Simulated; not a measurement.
# Ir3Gd, r2SCANh: a self-consistent calculation at fixed positions

Program: an electronic-structure code (development build), plane waves with its own PAW datasets. The cell is a known structure type with other elements put in, at an estimated volume. It was generated, and needn't be a real material.

## Input

Lengths are in Å, energies in eV and positions fractional. Keys for the starting density, mixing and convergence are left out.

```yaml
crystal:
  lattice:
    - [3.847442, 0.0, 0.0]
    - [0.0, 3.847442, 0.0]
    - [0.0, 0.0, 3.847442]
  atoms:
    - { symbol: Ir, position: [0.0, 0.5, 0.5] }
    - { symbol: Ir, position: [0.5, 0.0, 0.5] }
    - { symbol: Ir, position: [0.5, 0.5, 0.0] }
    - { symbol: Gd, position: [0.0, 0.0, 0.0] }
kpoints:
  mp_grid: { grid: [3, 3, 3], shift: [0, 0, 0] }
magnetization:
  spin_polarized: false
scf:
  occupations: { method: fermi_dirac, width: 0.0104 }
hamiltonian:
  pseudopotentials: { kind: paw }
  xc: r2scanh
basis:
  ecutwfc: 500
```

## Result

The hybrid ran on the mesh above. Its free energy and density were then corrected to a 5×5×5 mesh, by adding the change that an r2SCAN run showed between the two meshes.

- Free energy: -45177.7808 eV per cell, -11294.4452 eV per atom (its zero depends on the PAW datasets)
- Valence electrons: 69
- Spin: not polarised

Electrons near each atom are the smooth valence density's integral over a sphere (radii in Å: Ir 1.40, Gd 1.40). The spheres may overlap, only waves up to 11 Å⁻¹ are summed, and the values aren't ionic charges.

| Atom | Electrons |
|---|---|
| Ir 1 | 16.42 |
| Ir 2 | 16.41 |
| Ir 3 | 16.41 |
| Gd 4 | 16.63 |

Long-wave Fourier components of the smooth valence density, as its integral over the cell times exp(-iG·r), in electrons:

| h k l | d, Å | Re | Im |
|---|---|---|---|
| 0 0 1 | 3.847 | 0.54 | 0.00 |
| 0 1 0 | 3.847 | 0.54 | 0.00 |
| 1 0 0 | 3.847 | 0.58 | 0.00 |
| 0 1 1 | 2.721 | 0.56 | 0.00 |
| 0 1 -1 | 2.721 | 0.57 | 0.00 |
| 1 0 1 | 2.721 | 0.56 | 0.00 |
| 1 0 -1 | 2.721 | 0.57 | 0.00 |
| 1 1 0 | 2.721 | 0.57 | 0.00 |
| 1 -1 0 | 2.721 | 0.56 | 0.00 |
| 1 1 1 | 2.221 | 27.9 | 0.00 |
| 1 1 -1 | 2.221 | 27.9 | 0.00 |
| 1 -1 1 | 2.221 | 27.9 | 0.00 |
| 1 -1 -1 | 2.221 | 27.9 | 0.00 |
| 0 0 2 | 1.924 | 21.9 | 0.00 |

This state isn't known to be the ground state.
